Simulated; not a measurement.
# Ti2O4, B3LYP: a self-consistent calculation at fixed positions

Program: an electronic-structure code (development build), plane waves with its own PAW datasets. The cell is strained, with displaced atoms. It was generated, and needn't be a real material.

## Input

Lengths are in Å, energies in eV and positions fractional. Keys for the starting density, mixing and convergence are left out.

```yaml
crystal:
  lattice:
    - [-1.87827867, 1.89979859, 4.75456595]
    - [1.96659983, -1.94130857, 4.80617076]
    - [1.91180392, 1.97483382, -4.77106519]
  atoms:
    - { symbol: Ti, position: [0.99950179, 0.99571877, 0.99686138], spin: 1.0 }
    - { symbol: Ti, position: [0.74476342, 0.24734286, 0.49507052], spin: 1.0 }
    - { symbol: O, position: [0.17606097, 0.17320317, 2.96e-05] }
    - { symbol: O, position: [0.93048473, 0.4273277, 0.50370111] }
    - { symbol: O, position: [0.5711671, 0.07506192, 0.49720375] }
    - { symbol: O, position: [0.81912229, 0.81871765, 0.99684621] }
kpoints:
  mp_grid: { grid: [3, 3, 4], shift: [0, 0, 0] }
magnetization:
  spin_polarized: true
scf:
  occupations: { method: cold, width: 0.0252 }
hamiltonian:
  pseudopotentials: { kind: paw }
  xc: b3lyp
basis:
  ecutwfc: 420
```

## Result

The hybrid ran on the mesh above. Its free energy and density were then corrected to a 5×5×6 mesh, by adding the change that a BLYP run showed between the two meshes.

- Free energy: -7292.7721 eV per cell, -1215.4620 eV per atom (its zero depends on the PAW datasets)
- Valence electrons: 48
- k-points at the start of the run: 19
- Spin: collinear, with every site's spin moment under 0.01 μB

Electrons near each atom are the smooth valence density's integral over a sphere (radii in Å: Ti 1.40, O 0.95). The spheres may overlap, only waves up to 11 Å⁻¹ are summed, and the values aren't ionic charges.

| Atom | Electrons |
|---|---|
| Ti 1 | 12.72 |
| Ti 2 | 12.79 |
| O 3 | 5.93 |
| O 4 | 5.91 |
| O 5 | 5.94 |
| O 6 | 5.91 |

Long-wave Fourier components of the smooth valence density, as its integral over the cell times exp(-iG·r), in electrons:

| h k l | d, Å | Re | Im |
|---|---|---|---|
| 1 1 -1 | 4.780 | -0.09 | -0.34 |
| 0 1 0 | 3.616 | 12.6 | -12.2 |
| 0 1 -1 | 3.602 | 12.7 | 12.8 |
| 1 0 0 | 3.579 | 12.1 | 12.4 |
| 1 0 -1 | 3.570 | 12.4 | -12.5 |
| 0 0 1 | 2.765 | 0.00 | 0.02 |
| 1 -1 0 | 2.717 | 0.00 | -0.37 |
| 1 2 -1 | 2.484 | -2.10 | -1.99 |
| 1 2 -2 | 2.472 | -1.61 | 1.54 |
| 2 1 -1 | 2.450 | -1.28 | 1.45 |
| 2 1 -2 | 2.440 | -1.94 | -2.06 |
| 1 1 0 | 2.400 | 2.35 | 0.34 |
| 2 2 -2 | 2.390 | 7.37 | 0.25 |
| 1 1 -2 | 2.386 | 2.71 | -0.19 |

This state isn't known to be the ground state. A hybrid can settle in a wrong state on a partly filled d or f shell, so these values are doubtful.
